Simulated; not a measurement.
# Tl3Sm3Mg3, PBE: a self-consistent calculation at fixed positions

Program: an electronic-structure code (development build), plane waves with its own PAW datasets. The cell is strained, with displaced atoms. It was generated, and needn't be a real material.

## Input

Lengths are in Å, energies in eV and positions fractional. Keys for the starting density, mixing and convergence are left out.

```yaml
crystal:
  lattice:
    - [3.769093, 6.496875, -0.294423]
    - [-3.712633, 6.464278, -0.133299]
    - [-0.098741, -0.151334, 4.826668]
  atoms:
    - { symbol: Tl, position: [0.317797, 0.334311, 0.509528] }
    - { symbol: Tl, position: [0.668947, 0.67579, 0.509903] }
    - { symbol: Tl, position: [0.997497, 0.988564, 0.015885] }
    - { symbol: Sm, position: [0.568583, 0.435853, 0.996366] }
    - { symbol: Sm, position: [0.43067, 0.989585, 0.996485] }
    - { symbol: Sm, position: [0.995085, 0.550403, 0.963742] }
    - { symbol: Mg, position: [0.236641, 0.757474, 0.470119] }
    - { symbol: Mg, position: [0.777119, 0.000275, 0.499041] }
    - { symbol: Mg, position: [0.009108, 0.251984, 0.474117] }
kpoints:
  mp_grid: { grid: [3, 3, 4], shift: [0.0, 0.0, 0.5] }
magnetization:
  spin_polarized: false
scf:
  occupations: { method: fermi_dirac }
  lower_state_search: "off"
hamiltonian:
  pseudopotentials: { kind: paw }
  xc: pbe
basis:
  ecutwfc: 420
```

## Result

- Free energy: -64826.1297 eV per cell, -7202.9033 eV per atom (its zero depends on the PAW datasets)
- Energy extrapolated to zero smearing: -64824.8739 eV per cell
- Valence electrons: 117
- k-points at the start of the run: 18
- Spin: not polarised

Electrons near each atom are the smooth valence density's integral over a sphere (radii in Å: Tl 1.40, Sm 1.40, Mg 1.40). The spheres may overlap, only waves up to 11 Å⁻¹ are summed, and the values aren't ionic charges.

| Atom | Electrons |
|---|---|
| Tl 1 | 11.51 |
| Tl 2 | 11.52 |
| Tl 3 | 11.47 |
| Sm 4 | 13.66 |
| Sm 5 | 13.67 |
| Sm 6 | 13.72 |
| Mg 7 | 8.97 |
| Mg 8 | 8.95 |
| Mg 9 | 9.03 |

Long-wave Fourier components of the smooth valence density, as its integral over the cell times exp(-iG·r), in electrons:

| h k l | d, Å | Re | Im |
|---|---|---|---|
| 1 0 0 | 6.493 | 1.30 | -0.50 |
| 1 1 0 | 6.471 | -3.09 | -2.02 |
| 0 1 0 | 6.455 | -2.10 | 0.91 |
| 0 0 1 | 4.816 | 0.97 | 0.53 |
| 1 0 -1 | 4.001 | -0.45 | 1.93 |
| 1 1 -1 | 3.987 | 3.22 | 3.29 |
| 0 1 1 | 3.867 | -0.59 | -3.60 |
| 0 1 -1 | 3.853 | 0.28 | 3.94 |
| 1 1 1 | 3.750 | -0.37 | -6.95 |
| 1 0 1 | 3.748 | -3.79 | 0.35 |
| 2 1 0 | 3.747 | 4.82 | 4.57 |
| 1 -1 0 | 3.738 | 7.03 | 0.18 |
| 1 2 0 | 3.726 | 9.20 | 1.78 |
| 2 0 0 | 3.246 | 13.0 | 0.51 |

This state isn't known to be the ground state.
